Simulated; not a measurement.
# O2CdCs2, PBEsol: a self-consistent calculation at fixed positions

Program: an electronic-structure code (development build), plane waves with its own PAW datasets. The cell is a crystal's, with a point defect. It was generated, and needn't be a real material.

## Input

Lengths are in Å, energies in eV and positions fractional. Keys for the starting density, mixing and convergence are left out.

```yaml
crystal:
  lattice:
    - [0.105101, 4.275995, 0.183735]
    - [4.279961, 0.105101, 0.006602]
    - [2.181521, 1.884112, -7.124392]
  atoms:
    - { symbol: O, position: [0.121022, 0.139085, 0.734359] }
    - { symbol: Cd, position: [0.887628, 0.858339, 0.268311] }
    - { symbol: O, position: [0.018531, 0.993977, 0.996355] }
    - { symbol: Cs, position: [0.365872, 0.349692, 0.315378] }
    - { symbol: Cs, position: [0.653388, 0.640676, 0.690883] }
kpoints:
  mp_grid: { grid: [4, 5, 3], shift: [0.0, 0.5, 0.5] }
magnetization:
  spin_polarized: false
scf:
  occupations: { method: cold, width: 0.1224 }
  lower_state_search: "off"
hamiltonian:
  pseudopotentials: { kind: paw }
  xc: pbesol
basis:
  ecutwfc: 420
```

## Result

- Free energy: -20472.0988 eV per cell, -4094.4198 eV per atom (its zero depends on the PAW datasets)
- Energy extrapolated to zero smearing: -20472.0988 eV per cell
- Valence electrons: 50
- k-points at the start of the run: 31
- Spin: not polarised

Electrons near each atom are the smooth valence density's integral over a sphere (radii in Å: O 0.95, Cd 1.40, Cs 1.40). The spheres may overlap, only waves up to 11 Å⁻¹ are summed, and the values aren't ionic charges.

| Atom | Electrons |
|---|---|
| O 1 | 5.36 |
| Cd 2 | 19.10 |
| O 3 | 5.41 |
| Cs 4 | 6.75 |
| Cs 5 | 6.71 |

Long-wave Fourier components of the smooth valence density, as its integral over the cell times exp(-iG·r), in electrons:

| h k l | d, Å | Re | Im |
|---|---|---|---|
| 0 0 1 | 7.200 | -2.36 | -12.1 |
| 1 0 0 | 4.184 | 15.2 | 6.63 |
| 0 1 1 | 4.099 | 15.2 | -7.47 |
| 0 1 0 | 4.099 | 12.7 | 8.48 |
| 1 0 1 | 3.994 | 12.5 | -9.22 |
| 0 0 2 | 3.600 | -20.3 | 2.87 |
| 1 0 -1 | 3.330 | -2.59 | 5.73 |
| 0 1 2 | 3.193 | -3.52 | -5.34 |
| 0 1 -1 | 3.193 | -4.67 | 5.25 |
| 1 1 1 | 3.095 | 28.9 | -1.63 |
| 1 0 2 | 3.060 | -5.43 | -4.73 |
| 1 -1 0 | 2.947 | 27.3 | -3.13 |
| 1 1 0 | 2.909 | 2.14 | 8.62 |
| 1 -1 -1 | 2.785 | 2.99 | 8.05 |

This state isn't known to be the ground state.
